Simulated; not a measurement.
# NdAgCs2Br6, LDA +U: a self-consistent calculation at fixed positions

Program: an electronic-structure code (development build), plane waves with its own PAW datasets. The cell is a known structure type with other elements put in, at an estimated volume. It was generated, and needn't be a real material.

## Input

Lengths are in Å, energies in eV and positions fractional. Keys for the starting density, mixing and convergence are left out.

```yaml
crystal:
  lattice:
    - [0.0, 5.71171462, 5.71171462]
    - [5.71171462, 0.0, 5.71171462]
    - [5.71171462, 5.71171462, 0.0]
  symmetry: { detect: false, time_reversal: true }
  atoms:
    - { symbol: Nd, position: [0.0, 0.0, 0.0], spin: 3.0 }
    - { symbol: Ag, position: [0.5, 0.5, 0.5] }
    - { symbol: Cs, position: [0.25, 0.25, 0.25] }
    - { symbol: Cs, position: [0.75, 0.75, 0.75] }
    - { symbol: Br, position: [0.753864224, 0.246135776, 0.246135776] }
    - { symbol: Br, position: [0.246135776, 0.753864224, 0.753864224] }
    - { symbol: Br, position: [0.246135776, 0.753864224, 0.246135776] }
    - { symbol: Br, position: [0.753864224, 0.246135776, 0.753864224] }
    - { symbol: Br, position: [0.246135776, 0.246135776, 0.753864224] }
    - { symbol: Br, position: [0.753864224, 0.753864224, 0.246135776] }
kpoints:
  mp_grid: { grid: [3, 3, 3], shift: [0.0, 0.0, 0.0] }
magnetization:
  spin_polarized: true
scf:
  occupations: { method: fermi_dirac }
  lower_state_search: "off"
hamiltonian:
  pseudopotentials: { kind: paw }
  xc: lda
  hubbard:
    projectors: all-electron-ortho-atomic
    sites: [{ l: f, u_eff: 5.98, site: 0 }]
basis:
  ecutwfc: 420
```

## Result

- Free energy: -41788.8869 eV per cell, -4178.8887 eV per atom (its zero depends on the PAW datasets)
- Energy extrapolated to zero smearing: -41788.8869 eV per cell
- Valence electrons: 93
- k-points at the start of the run: 14
- Spin: collinear
- Total spin moment of the cell: about -3.0 μB

Electrons near each atom are the smooth valence density's integral over a sphere (radii in Å: Nd 1.40, Ag 1.40, Cs 1.40, Br 1.40). The spheres may overlap, only waves up to 11 Å⁻¹ are summed, and the values aren't ionic charges. The spin moments are the program's own, from other spheres that don't overlap.

| Atom | Electrons | Spin moment, μB |
|---|---|---|
| Nd 1 | 11.47 | -2.99 |
| Ag 2 | 17.83 | 0.01 |
| Cs 3 | 6.65 | 0.00 |
| Cs 4 | 6.65 | 0.00 |
| Br 5 | 6.08 | 0.01 |
| Br 6 | 6.08 | 0.01 |
| Br 7 | 6.08 | 0.01 |
| Br 8 | 6.08 | 0.01 |
| Br 9 | 6.08 | 0.01 |
| Br 10 | 6.08 | 0.01 |

Eigenvalues of the Hubbard occupation matrices (spin up; spin down):

- Nd 1 4f: 0.00 0.01 0.01 0.01 0.02 0.02 0.02; 0.00 0.03 0.03 0.03 1.00 1.00 1.00

Long-wave Fourier components of the smooth valence density, as its integral over the cell times exp(-iG·r), in electrons:

| h k l | d, Å | Re | Im |
|---|---|---|---|
| 0 0 1 | 6.595 | -4.93 | 0.00 |
| 0 1 0 | 6.595 | -4.93 | 0.00 |
| 1 0 0 | 6.595 | -4.93 | 0.00 |
| 1 1 1 | 6.595 | -4.93 | 0.00 |
| 0 1 1 | 5.712 | 26.0 | 0.00 |
| 1 0 1 | 5.712 | 26.0 | 0.00 |
| 1 1 0 | 5.712 | 26.0 | 0.00 |
| 0 1 -1 | 4.039 | 24.3 | 0.00 |
| 1 0 -1 | 4.039 | 24.3 | 0.00 |
| 1 1 2 | 4.039 | 24.3 | 0.00 |
| 1 -1 0 | 4.039 | 24.3 | 0.00 |
| 1 2 1 | 4.039 | 24.3 | 0.00 |
| 2 1 1 | 4.039 | 24.3 | 0.00 |
| 0 1 2 | 3.444 | -6.43 | 0.00 |

This state isn't known to be the ground state. An open f shell has many self-consistent states, and a run often ends in a higher one.
